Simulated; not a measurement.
# Ho2BaNiO5, a composed functional: a self-consistent calculation at fixed positions

Program: an electronic-structure code (development build), plane waves with its own PAW datasets. The cell is strained, with displaced atoms. It was generated, and needn't be a real material.

## Input

Lengths are in Å, energies in eV and positions fractional. Keys for the starting density, mixing and convergence are left out.

```yaml
crystal:
  lattice:
    - [0.004382, 5.813877, -0.001491]
    - [3.802395, 0.002871, -0.001919]
    - [1.90627, 2.90984, -5.72481]
  atoms:
    - { symbol: Ho, position: [0.162063, 0.721259, 0.610859] }
    - { symbol: Ho, position: [0.738303, 0.320815, 0.428378] }
    - { symbol: Ba, position: [0.512032, 0.386791, 0.023288] }
    - { symbol: Ni, position: [0.958426, 0.023323, 0.015161] }
    - { symbol: O, position: [0.384746, 0.130276, 0.709616] }
    - { symbol: O, position: [0.974292, 0.20417, 0.651417] }
    - { symbol: O, position: [0.631315, 0.89682, 0.295816] }
    - { symbol: O, position: [0.14349, 0.866174, 0.271798] }
    - { symbol: O, position: [0.985774, 0.541767, 0.007703] }
kpoints:
  mp_grid: { grid: [4, 5, 3], shift: [0.0, 0.5, 0.5] }
magnetization:
  spin_polarized: false
scf:
  occupations: { method: gaussian, width: 0.1436 }
  lower_state_search: "off"
hamiltonian:
  pseudopotentials: { kind: paw }
  xc:
    exchange: { pbe: { weight: 1.0, kappa: 0.728, mu: 0.1924 } }
    correlation: lda
basis:
  ecutwfc: 420
```

## Result

- Free energy: -37433.2173 eV per cell, -4159.2464 eV per atom (its zero depends on the PAW datasets)
- Energy extrapolated to zero smearing: -37432.9742 eV per cell
- Valence electrons: 100
- k-points at the start of the run: 31
- Spin: not polarised

Electrons near each atom are the smooth valence density's integral over a sphere (radii in Å: Ho 1.40, Ba 1.40, Ni 1.38, O 0.95). The spheres may overlap, only waves up to 11 Å⁻¹ are summed, and the values aren't ionic charges.

| Atom | Electrons |
|---|---|
| Ho 1 | 19.21 |
| Ho 2 | 19.20 |
| Ba 3 | 7.46 |
| Ni 4 | 18.04 |
| O 5 | 5.68 |
| O 6 | 5.72 |
| O 7 | 5.74 |
| O 8 | 5.61 |
| O 9 | 5.75 |

Long-wave Fourier components of the smooth valence density, as its integral over the cell times exp(-iG·r), in electrons:

| h k l | d, Å | Re | Im |
|---|---|---|---|
| 0 0 1 | 5.723 | -8.23 | -0.13 |
| 1 0 1 | 5.185 | 27.1 | 6.96 |
| 1 0 0 | 5.183 | 23.4 | 4.55 |
| 0 1 1 | 3.610 | 8.80 | -2.78 |
| 0 1 0 | 3.607 | 9.12 | -4.39 |
| 1 0 2 | 3.191 | -7.59 | 0.44 |
| 1 0 -1 | 3.189 | -8.18 | -4.04 |
| 1 1 1 | 3.184 | -11.4 | 0.59 |
| 1 -1 0 | 3.180 | -15.4 | -10.9 |
| 2 0 1 | 2.907 | 26.3 | 23.3 |
| 0 0 2 | 2.862 | 17.7 | -9.18 |
| 1 1 2 | 2.784 | 31.8 | -0.55 |
| 1 1 0 | 2.781 | 30.4 | 4.94 |
| 1 -1 -1 | 2.780 | 28.3 | 11.5 |

This state isn't known to be the ground state.
